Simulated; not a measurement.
# As2Eu2Au2, r2SCAN: a self-consistent calculation at fixed positions

Program: an electronic-structure code (development build), plane waves with its own PAW datasets. The cell is a known structure type with other elements put in, then strained and with its atoms displaced. It was generated, and needn't be a real material.

## Input

Lengths are in Å, energies in eV and positions fractional. Keys for the starting density, mixing and convergence are left out.

```yaml
crystal:
  lattice:
    - [4.337081, -0.023877, -0.13946]
    - [-2.189219, 3.690257, 0.099958]
    - [-0.267021, 0.06683, 8.089248]
  atoms:
    - { symbol: As, position: [0.353665, 0.684017, 0.257378] }
    - { symbol: As, position: [0.692947, 0.36423, 0.754393] }
    - { symbol: Eu, position: [0.032271, 0.00548, 0.016783] }
    - { symbol: Eu, position: [0.002495, 0.997891, 0.509425] }
    - { symbol: Au, position: [0.350269, 0.663885, 0.777516] }
    - { symbol: Au, position: [0.652606, 0.345575, 0.250282] }
kpoints:
  mp_grid: { grid: [5, 5, 3], shift: [0.0, 0.5, 0.0] }
magnetization:
  spin_polarized: false
scf:
  occupations: { method: fermi_dirac }
  lower_state_search: standard
hamiltonian:
  pseudopotentials: { kind: paw }
  xc: r2scan
basis:
  ecutwfc: 500
```

## Result

- Free energy: -53607.4623 eV per cell, -8934.5770 eV per atom (its zero depends on the PAW datasets)
- Energy extrapolated to zero smearing: -53607.3026 eV per cell
- Valence electrons: 102
- k-points at the start of the run: 38
- Spin: not polarised

Electrons near each atom are the smooth valence density's integral over a sphere (radii in Å: As 1.40, Eu 1.40, Au 1.40). The spheres may overlap, only waves up to 11 Å⁻¹ are summed, and the values aren't ionic charges.

| Atom | Electrons |
|---|---|
| As 1 | 14.45 |
| As 2 | 14.40 |
| Eu 3 | 14.79 |
| Eu 4 | 14.73 |
| Au 5 | 18.14 |
| Au 6 | 18.18 |

Long-wave Fourier components of the smooth valence density, as the integral over the cell of the density times exp(-iG·r), in electrons:

| h k l | d, Å | Re | Im |
|---|---|---|---|
| 0 0 1 | 8.076 | 2.70 | -0.95 |
| 0 0 2 | 4.038 | -27.8 | 2.73 |
| 1 -1 0 | 3.748 | 1.44 | -2.52 |
| 1 0 0 | 3.715 | -4.50 | -0.72 |
| 0 1 0 | 3.678 | -4.32 | 2.07 |
| 1 -1 -1 | 3.487 | 4.17 | 0.72 |
| 1 0 -1 | 3.438 | -3.24 | -5.40 |
| 0 1 1 | 3.367 | -4.61 | -1.79 |
| 0 1 -1 | 3.327 | 2.23 | 3.23 |
| 1 -1 1 | 3.319 | -5.72 | -0.89 |
| 1 0 1 | 3.315 | 0.40 | -0.86 |
| 1 -1 -2 | 2.840 | 39.3 | 4.22 |
| 1 0 -2 | 2.801 | 36.4 | 1.94 |
| 0 1 2 | 2.741 | 35.1 | -6.95 |

This state isn't known to be the ground state. Spin polarisation was switched off, and a magnetic state may lie much lower.
